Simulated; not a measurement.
# SrPd3B, PBE with spin-orbit coupling: a self-consistent calculation at fixed positions

Program: an electronic-structure code (development build), plane waves with its own PAW datasets. The cell is a known structure type with other elements put in, then strained and with its atoms displaced. It was generated, and needn't be a real material.

## Input

Lengths are in Å, energies in eV and positions fractional. Keys for the starting density, mixing and convergence are left out.

```yaml
crystal:
  lattice:
    - [4.220104, 0.009156, 0.001443]
    - [0.009156, 4.216679, 0.015787]
    - [0.001443, 0.015787, 4.230198]
  atoms:
    - { symbol: Sr, position: [0.999567, 0.982347, 0.983568] }
    - { symbol: Pd, position: [0.987634, 0.491993, 0.50793] }
    - { symbol: Pd, position: [0.489889, 0.036109, 0.488906] }
    - { symbol: Pd, position: [0.506883, 0.494071, 0.000247] }
    - { symbol: B, position: [0.471431, 0.485402, 0.481885] }
kpoints:
  mp_grid: { grid: [4, 4, 4], shift: [0.0, 0.0, 0.5] }
magnetization:
  noncollinear: true
  spin_orbit: true
scf:
  occupations: { method: fermi_dirac }
hamiltonian:
  pseudopotentials: { kind: paw_fr }
  xc: pbe
basis:
  ecutwfc: 420
```

## Result

- Free energy: -24626.9840 eV per cell, -4925.3968 eV per atom (its zero depends on the PAW datasets)
- Energy extrapolated to zero smearing: -24626.9326 eV per cell
- Valence electrons: 67
- k-points at the start of the run: 32
- Spin: spinor wavefunctions, with every site's spin moment under 0.01 μB

Electrons near each atom are the smooth valence density's integral over a sphere (radii in Å: Sr 1.40, Pd 1.40, B 1.15). The spheres may overlap, only waves up to 11 Å⁻¹ are summed, and the values aren't ionic charges.

| Atom | Electrons |
|---|---|
| Sr 1 | 8.29 |
| Pd 2 | 17.56 |
| Pd 3 | 17.62 |
| Pd 4 | 17.56 |
| B 5 | 3.42 |

Long-wave Fourier components of the smooth valence density, as its integral over the cell times exp(-iG·r), in electrons:

| h k l | d, Å | Re | Im |
|---|---|---|---|
| 0 0 1 | 4.230 | -9.78 | 0.13 |
| 1 0 0 | 4.220 | -9.77 | 0.47 |
| 0 1 0 | 4.217 | -10.2 | -3.96 |
| 0 1 1 | 2.998 | -5.65 | 2.72 |
| 1 1 0 | 2.989 | -5.49 | 1.27 |
| 1 0 1 | 2.989 | -5.85 | 2.65 |
| 1 0 -1 | 2.987 | -5.60 | -1.44 |
| 1 -1 0 | 2.976 | -5.23 | -4.96 |
| 0 1 -1 | 2.975 | -5.20 | 4.12 |
| 1 1 1 | 2.448 | 31.3 | 0.11 |
| 1 -1 -1 | 2.440 | 30.9 | 1.43 |
| 1 1 -1 | 2.435 | 30.7 | -0.70 |
| 1 -1 1 | 2.429 | 30.4 | 2.18 |
| 0 0 2 | 2.115 | 27.0 | 0.96 |

This state isn't known to be the ground state.
